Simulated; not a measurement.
# Bi2OK2Pb2, Hartree-Fock: a self-consistent calculation at fixed positions

Program: an electronic-structure code (development build), plane waves with its own PAW datasets. The cell is a known structure type with other elements put in, then strained and with its atoms displaced. It was generated, and needn't be a real material.

## Input

Lengths are in Å, energies in eV and positions fractional. Keys for the starting density, mixing and convergence are left out.

```yaml
crystal:
  lattice:
    - [2.925351, 5.107173, 0.031796]
    - [-3.008934, 5.15543, -0.010832]
    - [0.057468, 0.016317, 7.95742]
  atoms:
    - { symbol: Bi, position: [0.991112, 0.996563, 0.283763] }
    - { symbol: Bi, position: [0.005489, 0.009155, 0.716716] }
    - { symbol: O, position: [0.016683, 0.006122, 0.496732] }
    - { symbol: K, position: [0.329869, 0.33101, 0.492162] }
    - { symbol: K, position: [0.667941, 0.665017, 0.503404] }
    - { symbol: Pb, position: [0.343488, 0.331182, 0.004868] }
    - { symbol: Pb, position: [0.667707, 0.677258, 0.004386] }
kpoints:
  mp_grid: { grid: [2, 2, 2], shift: [0, 0, 0] }
magnetization:
  spin_polarized: false
scf:
  occupations: { method: gaussian, width: 0.1076 }
hamiltonian:
  pseudopotentials: { kind: paw }
  xc: hf
basis:
  ecutwfc: 420
```

## Result

The hybrid ran on the mesh above. Its free energy and density were then corrected to a 4×4×3 mesh, by adding the change that a PBE run showed between the two meshes.

- Free energy: -51659.0280 eV per cell, -7379.8611 eV per atom (its zero depends on the PAW datasets)
- Valence electrons: 82
- k-points at the start of the run: 8
- Spin: not polarised

Electrons near each atom are the smooth valence density's integral over a sphere (radii in Å: Bi 1.40, O 0.95, K 1.40, Pb 1.40). The spheres may overlap, only waves up to 11 Å⁻¹ are summed, and the values aren't ionic charges.

| Atom | Electrons |
|---|---|
| Bi 1 | 13.57 |
| Bi 2 | 13.44 |
| O 3 | 6.39 |
| K 4 | 7.81 |
| K 5 | 7.81 |
| Pb 6 | 11.75 |
| Pb 7 | 11.75 |

Long-wave Fourier components of the smooth valence density, as its integral over the cell times exp(-iG·r), in electrons:

| h k l | d, Å | Re | Im |
|---|---|---|---|
| 0 0 1 | 7.957 | -2.11 | -1.04 |
| 0 1 0 | 5.173 | 12.0 | -0.44 |
| 1 1 0 | 5.131 | 10.7 | -0.40 |
| 1 0 0 | 5.101 | 10.8 | 0.02 |
| 0 1 -1 | 4.358 | -13.1 | 0.36 |
| 1 0 1 | 4.323 | -13.3 | 1.25 |
| 1 1 1 | 4.320 | -10.9 | 1.76 |
| 0 1 1 | 4.316 | -12.2 | 0.82 |
| 1 1 -1 | 4.304 | -15.4 | 1.22 |
| 1 0 -1 | 4.266 | -14.3 | 0.48 |
| 0 0 2 | 3.978 | 16.6 | -0.54 |
| 0 1 -2 | 3.170 | -23.6 | -0.20 |
| 1 0 2 | 3.159 | -23.8 | 0.24 |
| 1 1 2 | 3.151 | -25.2 | 0.24 |

This state isn't known to be the ground state.
